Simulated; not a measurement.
# F6CuSn, r2SCAN: a self-consistent calculation at fixed positions

Program: an electronic-structure code (development build), plane waves with its own PAW datasets. The cell matches entry 1537437 of the Crystallography Open Database, at 0.998 times its volume per atom.

## Input

Lengths are in Å, energies in eV and positions fractional. Keys for the starting density, mixing and convergence are left out.

```yaml
crystal:
  lattice:
    - [2.5633356, 1.47993906, 4.60368079]
    - [-2.5633356, 1.47993906, 4.60368079]
    - [0.0, -2.95988812, 4.60368079]
  atoms:
    - { symbol: F, position: [0.421, 0.809, 0.019], spin: 0.0 }
    - { symbol: F, position: [0.019, 0.421, 0.809], spin: 0.0 }
    - { symbol: F, position: [0.809, 0.019, 0.421], spin: 0.0 }
    - { symbol: F, position: [0.579, 0.191, 0.981], spin: 0.0 }
    - { symbol: F, position: [0.981, 0.579, 0.191], spin: 0.0 }
    - { symbol: F, position: [0.191, 0.981, 0.579], spin: 0.0 }
    - { symbol: Cu, position: [0.5, 0.5, 0.5], spin: 1.0 }
    - { symbol: Sn, position: [0.0, 0.0, 0.0], spin: 0.0 }
kpoints:
  mp_grid: { grid: [4, 4, 4], shift: [0.0, 0.0, 0.0] }
magnetization:
  spin_polarized: true
scf:
  occupations: { method: gaussian, width: 0.1571 }
hamiltonian:
  pseudopotentials: { kind: paw }
  xc: r2scan
basis:
  ecutwfc: 500
```

## Result

- Free energy: -17527.6809 eV per cell, -2190.9601 eV per atom (its zero depends on the PAW datasets)
- Energy extrapolated to zero smearing: -17527.6377 eV per cell
- Valence electrons: 75
- k-points at the start of the run: 14
- Spin: collinear
- Total spin moment of the cell: about 1.0 μB

Electrons near each atom are the smooth valence density's integral over a sphere (radii in Å: F 0.96, Cu 1.40, Sn 1.40). The spheres may overlap, only waves up to 11 Å⁻¹ are summed, and the values aren't ionic charges. The spin moments are the program's own, from other spheres that don't overlap.

| Atom | Electrons | Spin moment, μB |
|---|---|---|
| F 1 | 6.73 | 0.04 |
| F 2 | 6.73 | 0.04 |
| F 3 | 6.73 | 0.04 |
| F 4 | 6.73 | 0.04 |
| F 5 | 6.73 | 0.04 |
| F 6 | 6.73 | 0.04 |
| Cu 7 | 17.51 | 0.75 |
| Sn 8 | 12.98 | 0.00 |

Long-wave Fourier components of the smooth valence density, as its integral over the cell times exp(-iG·r), in electrons:

| h k l | d, Å | Re | Im |
|---|---|---|---|
| 1 1 1 | 4.604 | -5.75 | 0.00 |
| 0 1 0 | 4.227 | -0.11 | 0.00 |
| 1 0 0 | 4.227 | -0.11 | 0.00 |
| 0 0 1 | 4.227 | -0.11 | 0.00 |
| 0 1 1 | 3.735 | 20.7 | 0.00 |
| 1 1 0 | 3.735 | 20.7 | 0.00 |
| 1 0 1 | 3.735 | 20.7 | 0.00 |
| 1 2 1 | 2.726 | 24.6 | 0.00 |
| 1 1 2 | 2.726 | 24.6 | 0.00 |
| 2 1 1 | 2.726 | 24.6 | 0.00 |
| 0 1 -1 | 2.563 | 7.12 | 0.00 |
| 1 0 -1 | 2.563 | 7.12 | 0.00 |
| 1 -1 0 | 2.563 | 7.12 | 0.00 |
| 1 2 2 | 2.345 | -10.8 | 0.00 |

A later search on this cell and these settings reached a state 6.1 meV per atom lower, so the state above isn't the ground state.
